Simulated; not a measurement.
# Sr2Ni2O4, r2SCAN +U: a self-consistent calculation at fixed positions

Program: an electronic-structure code (development build), plane waves with its own PAW datasets. The cell is strained, with displaced atoms. It was generated, and needn't be a real material.

## Input

Lengths are in Å, energies in eV and positions fractional. Keys for the starting density, mixing and convergence are left out.

```yaml
crystal:
  lattice:
    - [3.574234, -0.038673, -0.02712]
    - [1.875467, -8.238886, 0.004691]
    - [0.029649, 0.008734, -3.623045]
  atoms:
    - { symbol: Sr, position: [0.324906, 0.340455, 0.800538] }
    - { symbol: Sr, position: [0.616756, 0.678791, 0.272936] }
    - { symbol: Ni, position: [0.002313, 0.899, 0.72768] }
    - { symbol: Ni, position: [0.980616, 0.114185, 0.251615] }
    - { symbol: O, position: [0.968225, 0.119877, 0.710619] }
    - { symbol: O, position: [0.018788, 0.875178, 0.260832] }
    - { symbol: O, position: [0.166328, 0.655279, 0.788016] }
    - { symbol: O, position: [0.773057, 0.383909, 0.215242] }
kpoints:
  mp_grid: { grid: [5, 3, 5], shift: [0.0, 0.5, 0.0] }
magnetization:
  spin_polarized: true
scf:
  occupations: { method: gaussian, width: 0.2156 }
hamiltonian:
  pseudopotentials: { kind: paw }
  xc: r2scan
  hubbard:
    projectors: all-electron-ortho-atomic
    sites: [{ species: Ni, l: d, u_eff: 2.59 }]
basis:
  ecutwfc: 500
```

## Result

- Free energy: -21077.2099 eV per cell, -2634.6512 eV per atom (its zero depends on the PAW datasets)
- Energy extrapolated to zero smearing: -21077.2095 eV per cell
- Valence electrons: 80
- k-points at the start of the run: 38
- Spin: collinear
- Total spin moment of the cell: about 0.0 μB

Electrons near each atom are the smooth valence density's integral over a sphere (radii in Å: Sr 1.40, Ni 1.38, O 0.95). The spheres may overlap, only waves up to 11 Å⁻¹ are summed, and the values aren't ionic charges. The spin moments are the program's own, from other spheres that don't overlap.

| Atom | Electrons | Spin moment, μB |
|---|---|---|
| Sr 1 | 8.21 | 0.00 |
| Sr 2 | 8.26 | 0.00 |
| Ni 3 | 18.77 | 0.00 |
| Ni 4 | 18.46 | 0.01 |
| O 5 | 5.90 | -0.01 |
| O 6 | 5.85 | 0.00 |
| O 7 | 5.68 | 0.01 |
| O 8 | 5.67 | -0.01 |

Long-wave Fourier components of the smooth valence density, as its integral over the cell times exp(-iG·r), in electrons:

| h k l | d, Å | Re | Im |
|---|---|---|---|
| 0 1 0 | 8.218 | 18.9 | 0.54 |
| 0 2 0 | 4.109 | -1.12 | 0.64 |
| 0 0 1 | 3.623 | -0.52 | -0.54 |
| 1 1 0 | 3.507 | 32.2 | 0.51 |
| 1 0 0 | 3.476 | 34.8 | 1.36 |
| 0 1 -1 | 3.321 | 4.39 | -3.43 |
| 0 1 1 | 3.309 | -14.0 | -1.21 |
| 1 2 0 | 3.023 | 9.71 | 0.99 |
| 1 -1 0 | 2.964 | 25.8 | 1.62 |
| 0 3 0 | 2.739 | -2.05 | -2.88 |
| 0 2 -1 | 2.724 | 14.4 | -0.45 |
| 0 2 1 | 2.711 | -16.5 | 1.98 |
| 1 1 1 | 2.538 | -25.1 | -0.29 |
| 1 0 1 | 2.529 | 10.7 | 0.83 |

This state isn't known to be the ground state.
